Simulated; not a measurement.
# Cs2Ru2I6, a composed functional: a self-consistent calculation at fixed positions

Program: an electronic-structure code (development build), plane waves with its own PAW datasets. The cell is a known structure type with other elements put in, then strained and with its atoms displaced. It was generated, and needn't be a real material.

## Input

Lengths are in Å, energies in eV and positions fractional. Keys for the starting density, mixing and convergence are left out.

```yaml
crystal:
  lattice:
    - [8.004175, -0.019941, 0.010921]
    - [-4.019357, 6.95894, 0.018544]
    - [0.009149, 0.023221, 6.670931]
  atoms:
    - { symbol: Cs, position: [0.331096, 0.658267, 0.754637] }
    - { symbol: Cs, position: [0.669764, 0.341158, 0.249817] }
    - { symbol: Ru, position: [0.007732, 0.010198, 0.008748] }
    - { symbol: Ru, position: [0.991572, 0.993041, 0.507152] }
    - { symbol: I, position: [0.166984, 0.318995, 0.245949] }
    - { symbol: I, position: [0.835153, 0.164362, 0.749341] }
    - { symbol: I, position: [0.679078, 0.847636, 0.252965] }
    - { symbol: I, position: [0.849479, 0.683089, 0.745159] }
    - { symbol: I, position: [0.138108, 0.829155, 0.253739] }
    - { symbol: I, position: [0.326135, 0.158928, 0.742133] }
kpoints:
  mp_grid: { grid: [3, 3, 3], shift: [0.0, 0.0, 0.5] }
magnetization:
  spin_polarized: false
scf:
  occupations: { method: fermi_dirac }
  lower_state_search: "off"
hamiltonian:
  pseudopotentials: { kind: paw }
  xc:
    exchange: { pbe: { weight: 1.0, kappa: 0.786, mu: 0.1592 } }
    correlation: pbe
basis:
  ecutwfc: 420
```

## Result

- Free energy: -67636.1629 eV per cell, -6763.6163 eV per atom (its zero depends on the PAW datasets)
- Energy extrapolated to zero smearing: -67636.0776 eV per cell
- Valence electrons: 152
- k-points at the start of the run: 14
- Spin: not polarised

Electrons near each atom are the smooth valence density's integral over a sphere (radii in Å: Cs 1.40, Ru 1.40, I 1.40). The spheres may overlap, only waves up to 11 Å⁻¹ are summed, and the values aren't ionic charges.

| Atom | Electrons |
|---|---|
| Cs 1 | 6.68 |
| Cs 2 | 6.68 |
| Ru 3 | 14.94 |
| Ru 4 | 14.98 |
| I 5 | 15.12 |
| I 6 | 15.10 |
| I 7 | 15.11 |
| I 8 | 15.11 |
| I 9 | 15.11 |
| I 10 | 15.10 |

Long-wave Fourier components of the smooth valence density, as its integral over the cell times exp(-iG·r), in electrons:

| h k l | d, Å | Re | Im |
|---|---|---|---|
| 1 -1 0 | 6.951 | 40.9 | -1.10 |
| 0 1 0 | 6.949 | 40.7 | -0.29 |
| 1 0 0 | 6.921 | 42.5 | 0.95 |
| 0 0 1 | 6.671 | -1.32 | -0.15 |
| 0 1 1 | 4.829 | 11.2 | -1.80 |
| 1 0 1 | 4.817 | -10.8 | -2.76 |
| 1 -1 -1 | 4.816 | -12.4 | 4.08 |
| 1 -1 1 | 4.810 | 11.6 | -1.12 |
| 0 1 -1 | 4.796 | -12.7 | -1.86 |
| 1 0 -1 | 4.789 | 10.8 | -0.32 |
| 1 -2 0 | 4.018 | 8.23 | 0.95 |
| 2 -1 0 | 4.002 | 8.54 | -5.40 |
| 1 1 0 | 4.001 | 8.07 | 4.70 |
| 2 -2 0 | 3.475 | -18.1 | -0.57 |

This state isn't known to be the ground state.
